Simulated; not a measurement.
# Cu2Sc2O4, r2SCAN: a self-consistent calculation at fixed positions

Program: an electronic-structure code (development build), plane waves with its own PAW datasets. The cell matches entry 4000157 of the Crystallography Open Database, at 1.012 times its volume per atom.

## Input

Lengths are in Å, energies in eV and positions fractional. Keys for the starting density, mixing and convergence are left out.

```yaml
crystal:
  lattice:
    - [3.2290436, 0.0, 0.0]
    - [-1.6145218, 2.79643629, 0.0]
    - [0.0, 0.0, 11.45420465]
  atoms:
    - { symbol: Cu, position: [0.3333, 0.6667, 0.25] }
    - { symbol: Cu, position: [0.6666, 0.3333, 0.75] }
    - { symbol: Sc, position: [0.0, 0.0, 0.0] }
    - { symbol: Sc, position: [0.0, 0.0, 0.5] }
    - { symbol: O, position: [0.3333, 0.6667, 0.08941] }
    - { symbol: O, position: [0.6666, 0.3333, 0.58941] }
    - { symbol: O, position: [0.3333, 0.6667, 0.41059] }
    - { symbol: O, position: [0.6667, 0.3334, 0.91059] }
kpoints:
  mp_grid: { grid: [6, 6, 2], shift: [0.0, 0.0, 0.0] }
magnetization:
  spin_polarized: false
scf:
  occupations: { method: gaussian, width: 0.0194 }
hamiltonian:
  pseudopotentials: { kind: paw }
  xc: r2scan
basis:
  ecutwfc: 500
```

## Result

- Free energy: -19828.3451 eV per cell, -2478.5431 eV per atom (its zero depends on the PAW datasets)
- Energy extrapolated to zero smearing: -19828.3451 eV per cell
- Valence electrons: 84
- k-points at the start of the run: 40
- Spin: not polarised

Electrons near each atom are the smooth valence density's integral over a sphere (radii in Å: Cu 1.40, Sc 1.40, O 0.95). The spheres may overlap, only waves up to 11 Å⁻¹ are summed, and the values aren't ionic charges.

| Atom | Electrons |
|---|---|
| Cu 1 | 18.97 |
| Cu 2 | 18.97 |
| Sc 3 | 9.88 |
| Sc 4 | 9.88 |
| O 5 | 5.80 |
| O 6 | 5.80 |
| O 7 | 5.80 |
| O 8 | 5.80 |

Long-wave Fourier components of the smooth valence density, as its integral over the cell times exp(-iG·r), in electrons:

| h k l | d, Å | Re | Im |
|---|---|---|---|
| 0 0 2 | 5.727 | -7.11 | 0.00 |
| 0 0 4 | 2.864 | 29.8 | 0.00 |
| 0 1 0 | 2.796 | -11.0 | 0.00 |
| 1 0 0 | 2.796 | -11.0 | -0.01 |
| 1 -1 0 | 2.796 | -11.0 | -0.01 |
| 0 1 1 | 2.717 | 31.8 | 0.00 |
| 0 1 -1 | 2.717 | -31.8 | 0.00 |
| 1 0 1 | 2.717 | -31.8 | -0.01 |
| 1 0 -1 | 2.717 | 31.8 | 0.01 |
| 1 -1 1 | 2.717 | 31.8 | 0.01 |
| 1 -1 -1 | 2.717 | -31.8 | -0.01 |
| 0 1 2 | 2.513 | 20.5 | 0.00 |
| 0 1 -2 | 2.513 | 20.5 | 0.00 |
| 1 0 2 | 2.513 | 20.5 | 0.01 |

This state isn't known to be the ground state.
